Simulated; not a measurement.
# Ba2Co2N4, PBE: a self-consistent calculation at fixed positions

Program: an electronic-structure code (development build), plane waves with its own PAW datasets. The cell is a known structure type with other elements put in, then strained and with its atoms displaced. It was generated, and needn't be a real material.

## Input

Lengths are in Å, energies in eV and positions fractional. Keys for the starting density, mixing and convergence are left out.

```yaml
crystal:
  lattice:
    - [4.010401, 0.03108, -0.038905]
    - [0.060739, 8.120174, -0.031254]
    - [-0.068958, -0.016215, 4.056124]
  atoms:
    - { symbol: Ba, position: [0.720162, 0.195516, 0.759512] }
    - { symbol: Ba, position: [0.246882, 0.804349, 0.23729] }
    - { symbol: Co, position: [0.755689, 0.592092, 0.761257] }
    - { symbol: Co, position: [0.244646, 0.401106, 0.235887] }
    - { symbol: "N", position: [0.750474, 0.851823, 0.74652] }
    - { symbol: "N", position: [0.24228, 0.15186, 0.25307] }
    - { symbol: "N", position: [0.732887, 0.491306, 0.253414] }
    - { symbol: "N", position: [0.251438, 0.49098, 0.738723] }
kpoints:
  mp_grid: { grid: [5, 3, 5], shift: [0.5, 0.0, 0.0] }
magnetization:
  spin_polarized: false
scf:
  occupations: { method: fermi_dirac }
  lower_state_search: "off"
hamiltonian:
  pseudopotentials: { kind: paw }
  xc: pbe
basis:
  ecutwfc: 420
```

## Result

- Free energy: -23685.4284 eV per cell, -2960.6785 eV per atom (its zero depends on the PAW datasets)
- Energy extrapolated to zero smearing: -23685.2614 eV per cell
- Valence electrons: 74
- k-points at the start of the run: 38
- Spin: not polarised

Electrons near each atom are the smooth valence density's integral over a sphere (radii in Å: Ba 1.40, Co 1.39, N 1.02). The spheres may overlap, only waves up to 11 Å⁻¹ are summed, and the values aren't ionic charges.

| Atom | Electrons |
|---|---|
| Ba 1 | 7.43 |
| Ba 2 | 7.40 |
| Co 3 | 16.53 |
| Co 4 | 16.67 |
| N 5 | 4.53 |
| N 6 | 4.55 |
| N 7 | 4.58 |
| N 8 | 4.58 |

Long-wave Fourier components of the smooth valence density, as its integral over the cell times exp(-iG·r), in electrons:

| h k l | d, Å | Re | Im |
|---|---|---|---|
| 0 1 0 | 8.119 | -24.9 | -1.17 |
| 0 2 0 | 4.060 | 7.38 | 1.40 |
| 0 0 1 | 4.055 | 2.45 | 0.06 |
| 1 0 0 | 4.009 | -0.17 | -0.07 |
| 0 1 -1 | 3.639 | 11.6 | 0.19 |
| 0 1 1 | 3.617 | -14.2 | -0.34 |
| 1 1 0 | 3.616 | -13.5 | 0.52 |
| 1 -1 0 | 3.573 | 12.6 | -1.03 |
| 1 0 -1 | 2.890 | 30.9 | 0.32 |
| 0 2 -1 | 2.880 | -20.4 | -0.90 |
| 1 2 0 | 2.874 | 20.8 | 1.37 |
| 0 2 1 | 2.858 | 20.4 | 1.35 |
| 1 -2 0 | 2.831 | -20.0 | 0.95 |
| 1 0 1 | 2.814 | -30.1 | -0.54 |

This state isn't known to be the ground state.
